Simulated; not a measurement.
# I4GaAu, PBE: a self-consistent calculation at fixed positions

Program: an electronic-structure code (development build), plane waves with its own PAW datasets. The cell is a known structure type with other elements put in, at an estimated volume. It was generated, and needn't be a real material.

## Input

Lengths are in Å, energies in eV and positions fractional. Keys for the starting density, mixing and convergence are left out.

```yaml
crystal:
  lattice:
    - [0.0, 6.197554, 0.0]
    - [6.197554, 0.0, 0.0]
    - [3.098777, 3.098777, -5.818874]
  atoms:
    - { symbol: I, position: [0.63705, 0.62495, 0.24778] }
    - { symbol: I, position: [0.37505, 0.88483, 0.75222] }
    - { symbol: I, position: [0.11517, 0.12727, 0.24778] }
    - { symbol: I, position: [0.87273, 0.36295, 0.75222] }
    - { symbol: Ga, position: [0.75, 0.25, 0.5] }
    - { symbol: Au, position: [0.5, 0.5, 0.0] }
kpoints:
  mp_grid: { grid: [4, 4, 3], shift: [0.0, 0.0, 0.5] }
magnetization:
  spin_polarized: false
scf:
  occupations: { method: fermi_dirac }
  lower_state_search: "off"
hamiltonian:
  pseudopotentials: { kind: paw }
  xc: pbe
basis:
  ecutwfc: 420
```

## Result

- Free energy: -46985.7089 eV per cell, -7830.9515 eV per atom (its zero depends on the PAW datasets)
- Energy extrapolated to zero smearing: -46985.7088 eV per cell
- Valence electrons: 100
- k-points at the start of the run: 26
- Spin: not polarised

Electrons near each atom are the smooth valence density's integral over a sphere (radii in Å: I 1.40, Ga 1.40, Au 1.40). The spheres may overlap, only waves up to 11 Å⁻¹ are summed, and the values aren't ionic charges.

| Atom | Electrons |
|---|---|
| I 1 | 15.14 |
| I 2 | 15.14 |
| I 3 | 15.14 |
| I 4 | 15.14 |
| Ga 5 | 12.01 |
| Au 6 | 17.94 |

Long-wave Fourier components of the smooth valence density, as its integral over the cell times exp(-iG·r), in electrons:

| h k l | d, Å | Re | Im |
|---|---|---|---|
| 0 0 1 | 5.819 | 5.85 | 0.00 |
| 0 1 0 | 5.470 | -15.0 | -12.8 |
| 0 1 1 | 5.470 | -15.0 | 12.8 |
| 1 0 0 | 5.470 | -15.0 | 12.8 |
| 1 0 1 | 5.470 | -15.0 | -12.8 |
| 1 1 1 | 4.382 | 4.42 | 0.00 |
| 1 -1 0 | 4.382 | 4.42 | 0.00 |
| 1 1 0 | 3.501 | 23.0 | -45.4 |
| 1 1 2 | 3.501 | 23.0 | 45.4 |
| 1 -1 1 | 3.501 | 23.0 | -45.4 |
| 1 -1 -1 | 3.501 | 23.0 | 45.4 |
| 0 1 2 | 3.288 | -13.5 | -8.06 |
| 0 1 -1 | 3.288 | -13.5 | 8.06 |
| 1 0 2 | 3.288 | -13.5 | 8.06 |

This state isn't known to be the ground state.
